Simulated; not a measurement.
# MgBr2O2H4, PBE with spin-orbit coupling: a self-consistent calculation at fixed positions

Program: an electronic-structure code (development build), plane waves with its own PAW datasets. The cell is a known structure type with other elements put in, at an estimated volume. It was generated, and needn't be a real material.

## Input

Lengths are in Å, energies in eV and positions fractional. Keys for the starting density, mixing and convergence are left out.

```yaml
crystal:
  lattice:
    - [3.828787, 4.419349, 0.0]
    - [3.828787, -4.419349, 0.0]
    - [0.56148, 0.0, -3.721406]
  atoms:
    - { symbol: Mg, position: [0.0, 0.0, 0.0] }
    - { symbol: Br, position: [0.23723, 0.23723, 0.4412] }
    - { symbol: Br, position: [0.76277, 0.76277, 0.5588] }
    - { symbol: O, position: [0.2342, 0.7658, 0.0] }
    - { symbol: O, position: [0.7658, 0.2342, 0.0] }
    - { symbol: H, position: [0.40955, 0.80195, 0.977] }
    - { symbol: H, position: [0.19805, 0.59045, 0.023] }
    - { symbol: H, position: [0.59045, 0.19805, 0.023] }
    - { symbol: H, position: [0.80195, 0.40955, 0.977] }
kpoints:
  mp_grid: { grid: [3, 3, 5], shift: [0.5, 0.5, 0.5] }
magnetization:
  noncollinear: true
  spin_orbit: true
scf:
  occupations: { method: methfessel_paxton, width: 0.0326 }
hamiltonian:
  pseudopotentials: { kind: paw_fr }
  xc: pbe
basis:
  ecutwfc: 420
```

## Result

- Free energy: -8694.7888 eV per cell, -966.0876 eV per atom (its zero depends on the PAW datasets)
- Energy extrapolated to zero smearing: -8694.7888 eV per cell
- Valence electrons: 40
- k-points at the start of the run: 16
- Spin: spinor wavefunctions, with every site's spin moment under 0.01 μB

Electrons near each atom are the smooth valence density's integral over a sphere (radii in Å: Mg 1.40, Br 1.40, O 0.95, H 0.66). The spheres may overlap, only waves up to 11 Å⁻¹ are summed, and the values aren't ionic charges.

| Atom | Electrons |
|---|---|
| Mg 1 | 9.23 |
| Br 2 | 6.17 |
| Br 3 | 6.17 |
| O 4 | 5.95 |
| O 5 | 5.95 |
| H 6 | 0.93 |
| H 7 | 0.93 |
| H 8 | 0.93 |
| H 9 | 0.93 |

Long-wave Fourier components of the smooth valence density, as the integral over the cell of the density times exp(-iG·r), in electrons:

| h k l | d, Å | Re | Im |
|---|---|---|---|
| 0 1 0 | 5.750 | 9.93 | 0.00 |
| 1 0 0 | 5.750 | 9.93 | 0.00 |
| 1 -1 0 | 4.419 | 5.01 | 0.00 |
| 1 1 0 | 3.786 | 10.6 | 0.00 |
| 0 0 1 | 3.721 | 12.3 | 0.00 |
| 0 1 1 | 3.299 | 4.68 | 0.00 |
| 1 0 1 | 3.299 | 4.68 | 0.00 |
| 0 1 -1 | 2.974 | 9.12 | 0.00 |
| 1 0 -1 | 2.974 | 9.12 | 0.00 |
| 1 1 1 | 2.877 | 21.1 | 0.00 |
| 0 2 0 | 2.875 | -7.42 | 0.00 |
| 2 0 0 | 2.875 | -7.42 | 0.00 |
| 1 -1 1 | 2.847 | -7.80 | 0.00 |
| 1 -1 -1 | 2.847 | -7.80 | 0.00 |

This state isn't known to be the ground state.
